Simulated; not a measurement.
# Pd5Se4PCl2, a composed functional: a self-consistent calculation at fixed positions

Program: an electronic-structure code (development build), plane waves with its own PAW datasets. The cell is a known structure type with other elements put in, at an estimated volume. It was generated, and needn't be a real material.

## Input

Lengths are in Å, energies in eV and positions fractional. Keys for the starting density, mixing and convergence are left out.

```yaml
crystal:
  lattice:
    - [-7.41762805, 0.0, 0.0]
    - [0.0, 0.0, 6.28105663]
    - [0.0, 5.568206, 3.14052831]
  atoms:
    - { symbol: Pd, position: [0.5, 0.4009, 0.0] }
    - { symbol: Pd, position: [0.7793, 0.686, 0.3776] }
    - { symbol: Pd, position: [0.2207, 0.0636, 0.6224] }
    - { symbol: Pd, position: [0.2207, 0.686, 0.3776] }
    - { symbol: Pd, position: [0.7793, 0.0636, 0.6224] }
    - { symbol: Se, position: [0.0, 0.4087, 0.7022] }
    - { symbol: Se, position: [0.0, 0.1109, 0.2978] }
    - { symbol: P, position: [0.0, 0.4568, 0.0] }
    - { symbol: Se, position: [0.2265, 0.6448, 0.0] }
    - { symbol: Se, position: [0.7735, 0.6448, 0.0] }
    - { symbol: Cl, position: [0.5, 0.9399, 0.3446] }
    - { symbol: Cl, position: [0.5, 0.2845, 0.6554] }
kpoints:
  mp_grid: { grid: [3, 4, 3], shift: [0.0, 0.0, 0.0] }
magnetization:
  spin_polarized: false
scf:
  occupations: { method: tetrahedron }
  lower_state_search: "off"
hamiltonian:
  pseudopotentials: { kind: paw }
  xc:
    exchange: { pbe: { weight: 1.0, kappa: 1.26, mu: 0.2441 } }
    correlation: pbe
basis:
  ecutwfc: 420
```

## Result

- Free energy: -59874.9884 eV per cell, -4989.5824 eV per atom (its zero depends on the PAW datasets)
- Valence electrons: 173
- k-points at the start of the run: 14
- Spin: not polarised

Electrons near each atom are the smooth valence density's integral over a sphere (radii in Å: Pd 1.40, Se 1.40, P 1.39, Cl 1.28). The spheres may overlap, only waves up to 11 Å⁻¹ are summed, and the values aren't ionic charges.

| Atom | Electrons |
|---|---|
| Pd 1 | 17.11 |
| Pd 2 | 17.11 |
| Pd 3 | 17.11 |
| Pd 4 | 17.11 |
| Pd 5 | 17.11 |
| Se 6 | 15.29 |
| Se 7 | 15.29 |
| P 8 | 6.03 |
| Se 9 | 15.33 |
| Se 10 | 15.33 |
| Cl 11 | 6.21 |
| Cl 12 | 6.21 |

Long-wave Fourier components of the smooth valence density, as its integral over the cell times exp(-iG·r), in electrons:

| h k l | d, Å | Re | Im |
|---|---|---|---|
| 1 0 0 | 7.418 | 21.2 | 0.00 |
| 0 0 1 | 5.568 | -12.5 | 0.00 |
| 0 1 0 | 5.471 | -13.7 | 8.56 |
| 0 1 1 | 5.471 | -13.7 | 8.55 |
| 1 0 1 | 4.453 | -17.4 | 0.00 |
| 1 0 -1 | 4.453 | -17.4 | 0.00 |
| 1 1 0 | 4.403 | 4.83 | 1.15 |
| 1 1 1 | 4.403 | 4.83 | 1.15 |
| 1 -1 0 | 4.403 | 4.83 | -1.15 |
| 1 -1 -1 | 4.403 | 4.83 | -1.15 |
| 2 0 0 | 3.709 | -24.1 | 0.00 |
| 0 1 2 | 3.196 | -61.5 | 4.57 |
| 0 1 -1 | 3.196 | -61.5 | 4.57 |
| 0 2 1 | 3.140 | -21.0 | 34.5 |

This state isn't known to be the ground state.
